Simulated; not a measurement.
# MgCd3, a composed functional: a self-consistent calculation at fixed positions

Program: an electronic-structure code (development build), plane waves with its own PAW datasets. The cell is a known structure type with other elements put in, at an estimated volume. It was generated, and needn't be a real material.

## Input

Lengths are in Å, energies in eV and positions fractional. Keys for the starting density, mixing and convergence are left out.

```yaml
crystal:
  lattice:
    - [0.0, 5.018999, 0.0]
    - [5.018999, 0.0, 0.0]
    - [2.5095, 2.5095, -4.862689]
  atoms:
    - { symbol: Mg, position: [0.0, 0.0, 0.0] }
    - { symbol: Cd, position: [0.5, 0.5, 0.0] }
    - { symbol: Cd, position: [0.25, 0.75, 0.5] }
    - { symbol: Cd, position: [0.75, 0.25, 0.5] }
kpoints:
  mp_grid: { grid: [4, 4, 4], shift: [0.0, 0.0, 0.5] }
magnetization:
  spin_polarized: false
scf:
  occupations: { method: fermi_dirac }
  lower_state_search: "off"
hamiltonian:
  pseudopotentials: { kind: paw }
  xc: { exchange: r2scan, correlation: pbesol }
basis:
  ecutwfc: 500
```

## Result

- Free energy: -26757.7881 eV per cell, -6689.4470 eV per atom (its zero depends on the PAW datasets)
- Energy extrapolated to zero smearing: -26757.7660 eV per cell
- Valence electrons: 70
- k-points at the start of the run: 11
- Spin: not polarised

Electrons near each atom are the smooth valence density's integral over a sphere (radii in Å: Mg 1.40, Cd 1.40). The spheres may overlap, only waves up to 11 Å⁻¹ are summed, and the values aren't ionic charges.

| Atom | Electrons |
|---|---|
| Mg 1 | 8.59 |
| Cd 2 | 18.55 |
| Cd 3 | 18.56 |
| Cd 4 | 18.56 |

Long-wave Fourier components of the smooth valence density, as its integral over the cell times exp(-iG·r), in electrons:

| h k l | d, Å | Re | Im |
|---|---|---|---|
| 0 0 1 | 4.863 | -8.56 | 0.00 |
| 0 1 0 | 4.460 | -8.29 | 0.00 |
| 0 1 1 | 4.460 | -8.29 | 0.00 |
| 1 0 0 | 4.460 | -8.29 | 0.00 |
| 1 0 1 | 4.460 | -8.29 | 0.00 |
| 1 1 1 | 3.549 | -7.39 | 0.00 |
| 1 -1 0 | 3.549 | -7.39 | 0.00 |
| 1 1 0 | 2.867 | 45.9 | 0.00 |
| 1 1 2 | 2.867 | 45.9 | 0.00 |
| 1 -1 1 | 2.867 | 45.9 | 0.00 |
| 1 -1 -1 | 2.867 | 45.9 | 0.00 |
| 0 1 -1 | 2.723 | -5.85 | 0.00 |
| 1 0 -1 | 2.723 | -5.85 | 0.00 |
| 0 1 2 | 2.723 | -5.85 | 0.00 |

This state isn't known to be the ground state.
